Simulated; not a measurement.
# LuSi2Os2, PBE with spin-orbit coupling: a self-consistent calculation at fixed positions

Program: an electronic-structure code (development build), plane waves with its own PAW datasets. The cell is a known structure type with other elements put in, at an estimated volume. It was generated, and needn't be a real material.

## Input

Lengths are in Å, energies in eV and positions fractional. Keys for the starting density, mixing and convergence are left out.

```yaml
crystal:
  lattice:
    - [0.0, 4.061403, 0.0]
    - [4.061403, 0.0, 0.0]
    - [2.030701, 2.030701, -4.749651]
  atoms:
    - { symbol: Lu, position: [0.0, 0.0, 0.0] }
    - { symbol: Si, position: [0.3726, 0.3726, 0.2548] }
    - { symbol: Si, position: [0.6274, 0.6274, 0.7452] }
    - { symbol: Os, position: [0.75, 0.25, 0.5], spin: 2, spin_axis: [0.36587, 0.36587, -0.85573] }
    - { symbol: Os, position: [0.25, 0.75, 0.5], spin: 2, spin_axis: [0.36587, 0.36587, -0.85573] }
kpoints:
  mp_grid: { grid: [5, 5, 4], shift: [0.0, 0.0, 0.5] }
magnetization:
  noncollinear: true
  spin_orbit: true
scf:
  occupations: { method: fermi_dirac }
hamiltonian:
  pseudopotentials: { kind: paw_fr }
  xc: pbe
basis:
  ecutwfc: 420
```

## Result

- Free energy: -38851.9579 eV per cell, -7770.3916 eV per atom (its zero depends on the PAW datasets)
- Energy extrapolated to zero smearing: -38851.9118 eV per cell
- Valence electrons: 65
- k-points at the start of the run: 30
- Spin: spinor wavefunctions, with every site's spin moment under 0.01 μB

Electrons near each atom are the smooth valence density's integral over a sphere (radii in Å: Lu 1.40, Si 1.40, Os 1.40). The spheres may overlap, only waves up to 11 Å⁻¹ are summed, and the values aren't ionic charges.

| Atom | Electrons |
|---|---|
| Lu 1 | 22.89 |
| Si 2 | 4.39 |
| Si 3 | 4.39 |
| Os 4 | 15.32 |
| Os 5 | 15.32 |

Long-wave Fourier components of the smooth valence density, as its integral over the cell times exp(-iG·r), in electrons:

| h k l | d, Å | Re | Im |
|---|---|---|---|
| 0 0 1 | 4.750 | -4.49 | 0.00 |
| 0 1 0 | 3.734 | 16.7 | 0.00 |
| 1 0 0 | 3.734 | 16.7 | 0.00 |
| 0 1 1 | 3.734 | 16.7 | 0.00 |
| 1 0 1 | 3.734 | 16.7 | 0.00 |
| 1 -1 0 | 2.872 | 1.26 | 0.00 |
| 1 1 1 | 2.872 | 1.26 | 0.00 |
| 0 1 -1 | 2.497 | 16.1 | 0.00 |
| 1 0 -1 | 2.497 | 16.1 | 0.00 |
| 0 1 2 | 2.497 | 16.1 | 0.00 |
| 1 0 2 | 2.497 | 16.1 | 0.00 |
| 1 1 0 | 2.458 | 29.2 | 0.00 |
| 1 -1 1 | 2.458 | 29.2 | 0.00 |
| 1 -1 -1 | 2.458 | 29.2 | 0.00 |

This state isn't known to be the ground state.
